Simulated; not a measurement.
# Sb3CuV2, PBE: a self-consistent calculation at fixed positions

Program: an electronic-structure code (development build), plane waves with its own PAW datasets. The cell is a known structure type with other elements put in, then strained and with its atoms displaced. It was generated, and needn't be a real material.

## Input

Lengths are in Å, energies in eV and positions fractional. Keys for the starting density, mixing and convergence are left out.

```yaml
crystal:
  lattice:
    - [3.829583, 0.017847, 0.030874]
    - [0.017847, 3.72392, -0.031659]
    - [0.067665, -0.069385, 8.190502]
  atoms:
    - { symbol: Sb, position: [0.557613, 0.545591, 0.01893] }
    - { symbol: Cu, position: [0.059656, 0.948603, 0.005638] }
    - { symbol: V, position: [0.033421, 0.370404, 0.740433] }
    - { symbol: V, position: [0.482312, 0.010668, 0.238839] }
    - { symbol: Sb, position: [0.059749, 0.533067, 0.3594] }
    - { symbol: Sb, position: [0.523947, 0.066302, 0.596887] }
kpoints:
  mp_grid: { grid: [5, 5, 3], shift: [0.5, 0.0, 0.0] }
magnetization:
  spin_polarized: false
scf:
  occupations: { method: fermi_dirac }
  lower_state_search: "off"
hamiltonian:
  pseudopotentials: { kind: paw }
  xc: pbe
basis:
  ecutwfc: 420
```

## Result

- Free energy: -31901.3100 eV per cell, -5316.8850 eV per atom (its zero depends on the PAW datasets)
- Energy extrapolated to zero smearing: -31901.2048 eV per cell
- Valence electrons: 90
- k-points at the start of the run: 38
- Spin: not polarised

Electrons near each atom are the smooth valence density's integral over a sphere (radii in Å: Sb 1.40, Cu 1.40, V 1.40). The spheres may overlap, only waves up to 11 Å⁻¹ are summed, and the values aren't ionic charges.

| Atom | Electrons |
|---|---|
| Sb 1 | 13.38 |
| Cu 2 | 18.82 |
| V 3 | 12.06 |
| V 4 | 12.33 |
| Sb 5 | 13.17 |
| Sb 6 | 13.25 |

Long-wave Fourier components of the smooth valence density, as its integral over the cell times exp(-iG·r), in electrons:

| h k l | d, Å | Re | Im |
|---|---|---|---|
| 0 0 1 | 8.189 | 12.0 | -5.04 |
| 0 0 2 | 4.094 | 8.72 | -5.92 |
| 1 0 0 | 3.829 | 4.18 | -7.55 |
| 0 1 0 | 3.723 | 7.53 | -1.71 |
| 1 0 1 | 3.491 | 3.52 | 4.91 |
| 1 0 -1 | 3.447 | 8.71 | -6.95 |
| 0 1 -1 | 3.412 | -5.39 | 12.1 |
| 0 1 1 | 3.368 | 15.3 | 7.81 |
| 1 0 2 | 2.820 | 5.40 | 17.9 |
| 0 1 -2 | 2.778 | 12.1 | 26.1 |
| 1 0 -2 | 2.774 | -2.85 | -15.0 |
| 0 1 2 | 2.732 | 2.52 | -3.11 |
| 0 0 3 | 2.730 | 30.5 | -0.34 |
| 1 1 0 | 2.682 | -7.19 | -1.59 |

This state isn't known to be the ground state.
